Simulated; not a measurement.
# Zn2Te2N4H8, r2SCAN: a self-consistent calculation at fixed positions

Program: an electronic-structure code (development build), plane waves with its own PAW datasets. The cell is strained, with displaced atoms. It was generated, and needn't be a real material.

## Input

Lengths are in Å, energies in eV and positions fractional. Keys for the starting density, mixing and convergence are left out.

```yaml
crystal:
  lattice:
    - [3.994598, -0.093539, 0.078815]
    - [-0.152989, 6.574618, 0.08446]
    - [-0.93762, 0.113348, 7.26267]
  atoms:
    - { symbol: Zn, position: [0.777878, 0.96092, 0.551641] }
    - { symbol: Zn, position: [0.243554, 0.45273, 0.447367] }
    - { symbol: Te, position: [0.818432, 0.335058, 0.634997] }
    - { symbol: Te, position: [0.218943, 0.83686, 0.38086] }
    - { symbol: "N", position: [0.814148, 0.844043, 0.81929] }
    - { symbol: "N", position: [0.17344, 0.348221, 0.171282] }
    - { symbol: H, position: [0.81505, 0.718104, 0.804336] }
    - { symbol: H, position: [0.185268, 0.199362, 0.19933] }
    - { symbol: H, position: [0.062315, 0.886716, 0.876051] }
    - { symbol: H, position: [0.950573, 0.349149, 0.135068] }
    - { symbol: "N", position: [0.609913, 0.902864, 0.927942] }
    - { symbol: "N", position: [0.41262, 0.402674, 0.074017] }
    - { symbol: H, position: [0.584147, 0.023088, 0.910131] }
    - { symbol: H, position: [0.402981, 0.530851, 0.0952] }
    - { symbol: H, position: [0.718825, 0.875903, 0.047254] }
    - { symbol: H, position: [0.24824, 0.391326, 0.940866] }
kpoints:
  mp_grid: { grid: [5, 3, 3], shift: [0.0, 0.5, 0.5] }
magnetization:
  spin_polarized: false
scf:
  occupations: { method: fermi_dirac }
  lower_state_search: "off"
hamiltonian:
  pseudopotentials: { kind: paw }
  xc: r2scan
basis:
  ecutwfc: 500
```

## Result

- Free energy: -22304.9376 eV per cell, -1394.0586 eV per atom (its zero depends on the PAW datasets)
- Energy extrapolated to zero smearing: -22304.9376 eV per cell
- Valence electrons: 84
- k-points at the start of the run: 23
- Spin: not polarised

Electrons near each atom are the smooth valence density's integral over a sphere (radii in Å: Zn 1.40, Te 1.40, N 1.02, H 0.66). The spheres may overlap, only waves up to 11 Å⁻¹ are summed, and the values aren't ionic charges.

| Atom | Electrons |
|---|---|
| Zn 1 | 11.56 |
| Zn 2 | 11.49 |
| Te 3 | 14.34 |
| Te 4 | 14.35 |
| N 5 | 6.05 |
| N 6 | 6.05 |
| H 7 | 1.40 |
| H 8 | 1.03 |
| H 9 | 0.90 |
| H 10 | 1.22 |
| N 11 | 6.16 |
| N 12 | 5.91 |
| H 13 | 1.49 |
| H 14 | 1.34 |
| H 15 | 1.12 |
| H 16 | 0.82 |

Long-wave Fourier components of the smooth valence density, as its integral over the cell times exp(-iG·r), in electrons:

| h k l | d, Å | Re | Im |
|---|---|---|---|
| 0 0 1 | 7.278 | -23.8 | 1.01 |
| 0 1 0 | 6.568 | 0.40 | -0.56 |
| 0 1 1 | 4.941 | 3.00 | 4.89 |
| 0 1 -1 | 4.813 | -4.39 | -5.55 |
| 1 0 0 | 3.969 | 6.51 | -0.49 |
| 1 0 -1 | 3.654 | 18.9 | -0.67 |
| 0 0 2 | 3.639 | 14.7 | -0.08 |
| 1 -1 0 | 3.464 | -2.90 | 17.4 |
| 1 0 1 | 3.337 | -38.3 | 3.73 |
| 1 1 0 | 3.334 | 2.79 | 13.2 |
| 0 2 0 | 3.284 | 5.53 | 42.3 |
| 1 -1 -1 | 3.267 | 13.8 | -1.72 |
| 0 1 2 | 3.219 | -22.0 | 10.3 |
| 0 1 -2 | 3.148 | 23.9 | -7.56 |

This state isn't known to be the ground state.
